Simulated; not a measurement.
# PdNiO2, a composed functional: a self-consistent calculation at fixed positions

Program: an electronic-structure code (development build), plane waves with its own PAW datasets. The cell is a known structure type with other elements put in, then strained and with its atoms displaced. It was generated, and needn't be a real material.

## Input

Lengths are in Å, energies in eV and positions fractional. Keys for the starting density, mixing and convergence are left out.

```yaml
crystal:
  lattice:
    - [1.484065, 2.435055, -0.007994]
    - [-1.392014, 2.381909, -0.033818]
    - [0.023413, -1.656226, 5.729304]
  atoms:
    - { symbol: Pd, position: [0.985151, 0.030162, 0.0107], spin: 1.0 }
    - { symbol: Ni, position: [0.47722, 0.492717, 0.497385], spin: -2.0 }
    - { symbol: O, position: [0.129539, 0.13101, 0.328798] }
    - { symbol: O, position: [0.868385, 0.909701, 0.655933] }
kpoints:
  mp_grid: { grid: [7, 7, 3], shift: [0, 0, 0] }
magnetization:
  spin_polarized: true
scf:
  occupations: { method: fermi_dirac, width: 0.0705 }
hamiltonian:
  pseudopotentials: { kind: paw }
  xc:
    exchange: pbe
    correlation: pbe
    exx: { coeff: 0.223, omega: 0.236 }
basis:
  ecutwfc: 420
```

## Result

- Free energy: -13944.8494 eV per cell, -3486.2123 eV per atom (its zero depends on the PAW datasets)
- Energy extrapolated to zero smearing: -13944.8433 eV per cell
- Valence electrons: 48
- k-points at the start of the run: 74
- Spin: collinear
- Total spin moment of the cell: about -1.2 μB

Electrons near each atom are the smooth valence density's integral over a sphere (radii in Å: Pd 1.40, Ni 1.38, O 0.95). The spheres may overlap, only waves up to 11 Å⁻¹ are summed, and the values aren't ionic charges. The spin moments are the program's own, from other spheres that don't overlap.

| Atom | Electrons | Spin moment, μB |
|---|---|---|
| Pd 1 | 17.71 | -0.10 |
| Ni 2 | 19.27 | -0.91 |
| O 3 | 5.93 | -0.04 |
| O 4 | 5.83 | -0.07 |

Long-wave Fourier components of the smooth valence density, as its integral over the cell times exp(-iG·r), in electrons:

| h k l | d, Å | Re | Im |
|---|---|---|---|
| 0 0 1 | 5.714 | -6.35 | -1.58 |
| 0 0 2 | 2.857 | 20.3 | -1.46 |
| 1 0 0 | 2.486 | 2.87 | -0.80 |
| 1 0 -1 | 2.404 | 23.1 | 2.91 |
| 0 1 0 | 2.395 | 2.93 | -3.03 |
| 1 1 -1 | 2.389 | 3.65 | -3.34 |
| 0 1 -1 | 2.351 | 21.9 | -0.97 |
| 1 1 0 | 2.307 | 20.7 | 1.25 |
| 1 0 1 | 2.173 | 12.8 | 1.62 |
| 1 1 -2 | 2.115 | 13.0 | 3.30 |
| 0 1 1 | 2.090 | 12.4 | -0.85 |
| 1 0 -2 | 2.018 | -8.97 | 1.07 |
| 0 1 -2 | 2.005 | -8.49 | 0.70 |
| 1 1 1 | 1.953 | -8.15 | -2.89 |

This state isn't known to be the ground state.
